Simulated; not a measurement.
# Br2Cl4Cs2Cr, revPBE: a self-consistent calculation at fixed positions

Program: an electronic-structure code (development build), plane waves with its own PAW datasets. The cell is a known structure type with other elements put in, at an estimated volume. It was generated, and needn't be a real material.

## Input

Lengths are in Å, energies in eV and positions fractional. Keys for the starting density, mixing and convergence are left out.

```yaml
crystal:
  lattice:
    - [-3.90857305, 3.90857305, 4.31375268]
    - [3.90857305, -3.90857305, 4.31375268]
    - [3.90857305, 3.90857305, -4.31375268]
  atoms:
    - { symbol: Br, position: [0.34743, 0.34743, 0.0] }
    - { symbol: Br, position: [0.65257, 0.65257, 0.0] }
    - { symbol: Cl, position: [0.1997, 0.1997, 0.3994] }
    - { symbol: Cl, position: [0.1997, 0.8003, 0.0] }
    - { symbol: Cl, position: [0.8003, 0.8003, 0.6006] }
    - { symbol: Cl, position: [0.8003, 0.1997, 0.0] }
    - { symbol: Cs, position: [0.75, 0.25, 0.5] }
    - { symbol: Cs, position: [0.25, 0.75, 0.5] }
    - { symbol: Cr, position: [0.0, 0.0, 0.0] }
kpoints:
  mp_grid: { grid: [3, 3, 3], shift: [0.5, 0.5, 0.5] }
magnetization:
  spin_polarized: false
scf:
  occupations: { method: cold, width: 0.0284 }
  lower_state_search: "off"
hamiltonian:
  pseudopotentials: { kind: paw }
  xc: revpbe
basis:
  ecutwfc: 420
```

## Result

- Free energy: -24649.6227 eV per cell, -2738.8470 eV per atom (its zero depends on the PAW datasets)
- Energy extrapolated to zero smearing: -24649.6220 eV per cell
- Valence electrons: 74
- k-points at the start of the run: 6
- Spin: not polarised

Electrons near each atom are the smooth valence density's integral over a sphere (radii in Å: Br 1.40, Cl 1.28, Cs 1.40, Cr 1.40). The spheres may overlap, only waves up to 11 Å⁻¹ are summed, and the values aren't ionic charges.

| Atom | Electrons |
|---|---|
| Br 1 | 6.01 |
| Br 2 | 6.01 |
| Cl 3 | 6.28 |
| Cl 4 | 6.28 |
| Cl 5 | 6.28 |
| Cl 6 | 6.28 |
| Cs 7 | 6.71 |
| Cs 8 | 6.71 |
| Cr 9 | 13.59 |

Long-wave Fourier components of the smooth valence density, as its integral over the cell times exp(-iG·r), in electrons:

| h k l | d, Å | Re | Im |
|---|---|---|---|
| 0 1 0 | 5.793 | 13.1 | 0.00 |
| 0 1 -1 | 5.793 | 13.1 | 0.00 |
| 1 0 0 | 5.793 | 13.1 | 0.00 |
| 1 0 -1 | 5.793 | 13.1 | 0.00 |
| 0 0 1 | 5.528 | 12.7 | 0.00 |
| 1 -1 0 | 5.528 | 12.7 | 0.00 |
| 1 1 -1 | 4.314 | 17.9 | 0.00 |
| 1 -1 1 | 3.909 | 12.8 | 0.00 |
| 1 -1 -1 | 3.909 | 12.8 | 0.00 |
| 0 2 -1 | 3.401 | 16.6 | 0.00 |
| 1 1 0 | 3.401 | 16.6 | 0.00 |
| 1 1 -2 | 3.401 | 16.6 | 0.00 |
| 2 0 -1 | 3.401 | 16.6 | 0.00 |
| 0 1 1 | 3.240 | 2.05 | 0.00 |

This state isn't known to be the ground state.
